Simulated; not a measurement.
# Cu2F2S4, r2SCAN: a self-consistent calculation at fixed positions

Program: an electronic-structure code (development build), plane waves with its own PAW datasets. The cell is a known structure type with other elements put in, at an estimated volume. It was generated, and needn't be a real material.

## Input

Lengths are in Å, energies in eV and positions fractional. Keys for the starting density, mixing and convergence are left out.

```yaml
crystal:
  lattice:
    - [1.74800923, 3.02764275, 0.0]
    - [-1.74800923, 1.00921729, 6.25885876]
    - [3.49601846, -2.01842546, 6.25885876]
  atoms:
    - { symbol: Cu, position: [0.0, 0.2962, 0.1481], spin: 1.0 }
    - { symbol: Cu, position: [0.5, 0.7962, 0.6481], spin: 1.0 }
    - { symbol: F, position: [0.0, 0.0, 0.0] }
    - { symbol: F, position: [0.5, 0.5, 0.5] }
    - { symbol: S, position: [0.0, 0.5314, 0.2657] }
    - { symbol: S, position: [0.5, 0.0314, 0.7657] }
    - { symbol: S, position: [0.0, 0.485, 0.7425] }
    - { symbol: S, position: [0.5, 0.985, 0.2425] }
kpoints:
  mp_grid: { grid: [5, 4, 3], shift: [0.0, 0.0, 0.0] }
magnetization:
  spin_polarized: true
scf:
  occupations: { method: fermi_dirac }
hamiltonian:
  pseudopotentials: { kind: paw }
  xc: r2scan
basis:
  ecutwfc: 500
```

## Result

- Free energy: -18495.6722 eV per cell, -2311.9590 eV per atom (its zero depends on the PAW datasets)
- Energy extrapolated to zero smearing: -18495.5538 eV per cell
- Valence electrons: 76
- k-points at the start of the run: 31 (the crystal's symmetry wasn't imposed)
- Spin: collinear
- Total spin moment of the cell: about 0.0 μB

Electrons near each atom are the smooth valence density's integral over a sphere (radii in Å: Cu 1.40, F 0.96, S 1.32). The spheres may overlap, only waves up to 11 Å⁻¹ are summed, and the values aren't ionic charges. The spin moments are the program's own, from other spheres that don't overlap.

| Atom | Electrons | Spin moment, μB |
|---|---|---|
| Cu 1 | 18.49 | 0.10 |
| Cu 2 | 18.49 | -0.10 |
| F 3 | 6.60 | -0.09 |
| F 4 | 6.60 | 0.09 |
| S 5 | 4.92 | 0.74 |
| S 6 | 4.92 | -0.74 |
| S 7 | 5.07 | -0.13 |
| S 8 | 5.07 | 0.13 |

Long-wave Fourier components of the smooth valence density, as its integral over the cell times exp(-iG·r), in electrons:

| h k l | d, Å | Re | Im |
|---|---|---|---|
| 0 1 1 | 6.259 | -15.7 | -12.5 |
| 0 2 2 | 3.129 | 24.1 | 20.4 |
| 1 0 -1 | 2.989 | 27.4 | 23.1 |
| 0 1 -1 | 2.989 | 27.4 | -23.2 |
| 1 0 1 | 2.989 | 27.4 | -23.1 |
| 1 1 0 | 2.881 | -6.77 | -26.8 |
| 0 0 2 | 2.881 | -6.82 | -26.8 |
| 1 -1 0 | 2.881 | -6.77 | 26.8 |
| 1 -1 -2 | 2.544 | -5.68 | -14.0 |
| 0 2 0 | 2.544 | -5.69 | 14.0 |
| 1 1 2 | 2.544 | -5.68 | 14.0 |
| 1 2 1 | 2.357 | 5.88 | 25.7 |
| 0 1 3 | 2.357 | 5.88 | 25.7 |
| 1 -2 -1 | 2.357 | 5.88 | -25.7 |

This state isn't known to be the ground state.
